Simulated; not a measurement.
# LaF6Ba2Ir, PBE: a self-consistent calculation at fixed positions

Program: an electronic-structure code (development build), plane waves with its own PAW datasets. The cell is a known structure type with other elements put in, then strained and with its atoms displaced. It was generated, and needn't be a real material.

## Input

Lengths are in Å, energies in eV and positions fractional. Keys for the starting density, mixing and convergence are left out.

```yaml
crystal:
  lattice:
    - [3.156046, 3.002609, 4.328561]
    - [3.297356, -3.179926, 4.372894]
    - [6.431663, -0.137273, 0.052735]
  atoms:
    - { symbol: La, position: [0.490271, 0.481563, 0.023181] }
    - { symbol: F, position: [0.210112, 0.758269, 0.30778] }
    - { symbol: F, position: [0.785977, 0.2322, 0.73883] }
    - { symbol: F, position: [0.812586, 0.258417, 0.225595] }
    - { symbol: F, position: [0.202471, 0.7628, 0.760333] }
    - { symbol: Ba, position: [0.766921, 0.720472, 0.269021] }
    - { symbol: Ba, position: [0.25325, 0.270681, 0.728255] }
    - { symbol: Ir, position: [0.002355, 0.99213, 0.50875] }
    - { symbol: F, position: [0.266838, 0.170361, 0.283308] }
    - { symbol: F, position: [0.742153, 0.821157, 0.708492] }
kpoints:
  mp_grid: { grid: [4, 4, 4], shift: [0.0, 0.0, 0.0] }
magnetization:
  spin_polarized: false
scf:
  occupations: { method: fermi_dirac }
  lower_state_search: "off"
hamiltonian:
  pseudopotentials: { kind: paw }
  xc: pbe
basis:
  ecutwfc: 420
```

## Result

- Free energy: -34936.1289 eV per cell, -3493.6129 eV per atom (its zero depends on the PAW datasets)
- Energy extrapolated to zero smearing: -34935.9415 eV per cell
- Valence electrons: 90
- k-points at the start of the run: 36
- Spin: not polarised

Electrons near each atom are the smooth valence density's integral over a sphere (radii in Å: La 1.40, F 0.96, Ba 1.40, Ir 1.40). The spheres may overlap, only waves up to 11 Å⁻¹ are summed, and the values aren't ionic charges.

| Atom | Electrons |
|---|---|
| La 1 | 8.40 |
| F 2 | 6.74 |
| F 3 | 6.70 |
| F 4 | 6.73 |
| F 5 | 6.76 |
| Ba 6 | 7.40 |
| Ba 7 | 7.41 |
| Ir 8 | 16.65 |
| F 9 | 6.79 |
| F 10 | 6.79 |

Long-wave Fourier components of the smooth valence density, as its integral over the cell times exp(-iG·r), in electrons:

| h k l | d, Å | Re | Im |
|---|---|---|---|
| 1 1 1 | 5.184 | -11.9 | 0.75 |
| 0 0 1 | 5.133 | -12.6 | 0.03 |
| 0 1 0 | 5.054 | 11.5 | -0.10 |
| 1 0 0 | 5.000 | 13.5 | -0.85 |
| 0 1 1 | 4.555 | -20.8 | -0.98 |
| 1 0 1 | 4.359 | -20.4 | 2.49 |
| 1 1 0 | 4.324 | 20.7 | 1.22 |
| 1 1 2 | 3.213 | 12.2 | 2.04 |
| 1 2 1 | 3.161 | -13.1 | 0.17 |
| 1 0 -1 | 3.112 | -10.8 | 1.11 |
| 1 -1 0 | 3.089 | 9.96 | -1.99 |
| 0 1 -1 | 3.071 | -12.5 | -5.43 |
| 2 1 1 | 3.068 | -12.0 | 0.43 |
| 1 2 2 | 2.765 | 7.05 | 0.83 |

This state isn't known to be the ground state.
